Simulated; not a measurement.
# Pd6Ge2, ωPBEh: a self-consistent calculation at fixed positions

Program: an electronic-structure code (development build), plane waves with its own PAW datasets. The cell is a known structure type with other elements put in, at an estimated volume. It was generated, and needn't be a real material.

## Input

Lengths are in Å, energies in eV and positions fractional. Keys for the starting density, mixing and convergence are left out.

```yaml
crystal:
  lattice:
    - [2.61289, -5.049408, 0.0]
    - [2.61289, -1.848663, -4.698828]
    - [6.185426, 0.0, 0.0]
  atoms:
    - { symbol: Pd, position: [0.38, 0.75, 0.75] }
    - { symbol: Pd, position: [0.12, 0.38, 0.75] }
    - { symbol: Pd, position: [0.75, 0.12, 0.75] }
    - { symbol: Pd, position: [0.62, 0.25, 0.25] }
    - { symbol: Pd, position: [0.88, 0.62, 0.25] }
    - { symbol: Pd, position: [0.25, 0.88, 0.25] }
    - { symbol: Ge, position: [0.0, 0.0, 0.0] }
    - { symbol: Ge, position: [0.5, 0.5, 0.5] }
kpoints:
  mp_grid: { grid: [2, 2, 2], shift: [0, 0, 0] }
magnetization:
  spin_polarized: false
scf:
  occupations: { method: fermi_dirac }
hamiltonian:
  pseudopotentials: { kind: paw }
  xc: wpbeh
basis:
  ecutwfc: 420
```

## Result

The hybrid ran on the mesh above. Its free energy and density were then corrected to a 4×4×4 mesh, by adding the change that a PBE run showed between the two meshes.

- Free energy: -50427.7113 eV per cell, -6303.4639 eV per atom (its zero depends on the PAW datasets)
- Valence electrons: 136
- k-points at the start of the run: 4
- Spin: not polarised

Electrons near each atom are the smooth valence density's integral over a sphere (radii in Å: Pd 1.40, Ge 1.40). The spheres may overlap, only waves up to 11 Å⁻¹ are summed, and the values aren't ionic charges.

| Atom | Electrons |
|---|---|
| Pd 1 | 17.44 |
| Pd 2 | 17.44 |
| Pd 3 | 17.44 |
| Pd 4 | 17.44 |
| Pd 5 | 17.44 |
| Pd 6 | 17.44 |
| Ge 7 | 14.45 |
| Ge 8 | 14.45 |

Long-wave Fourier components of the smooth valence density, as its integral over the cell times exp(-iG·r), in electrons:

| h k l | d, Å | Re | Im |
|---|---|---|---|
| 1 1 0 | 4.173 | 33.0 | 0.00 |
| 1 0 1 | 4.173 | 33.0 | 0.00 |
| 0 1 1 | 4.173 | 33.0 | 0.00 |
| 1 0 -1 | 3.072 | 10.6 | 0.00 |
| 0 1 -1 | 3.072 | 10.6 | 0.00 |
| 1 1 2 | 3.072 | 10.6 | 0.00 |
| 2 1 1 | 2.843 | -13.2 | 0.00 |
| 1 2 1 | 2.843 | -13.2 | 0.00 |
| 1 -1 0 | 2.843 | -13.2 | 0.00 |
| 0 0 2 | 2.621 | -44.3 | 0.00 |
| 2 1 0 | 2.499 | -48.4 | 0.00 |
| 2 1 2 | 2.499 | 48.4 | 0.00 |
| 1 2 2 | 2.499 | -48.4 | 0.00 |
| 1 -1 1 | 2.499 | -48.4 | 0.00 |

This state isn't known to be the ground state.
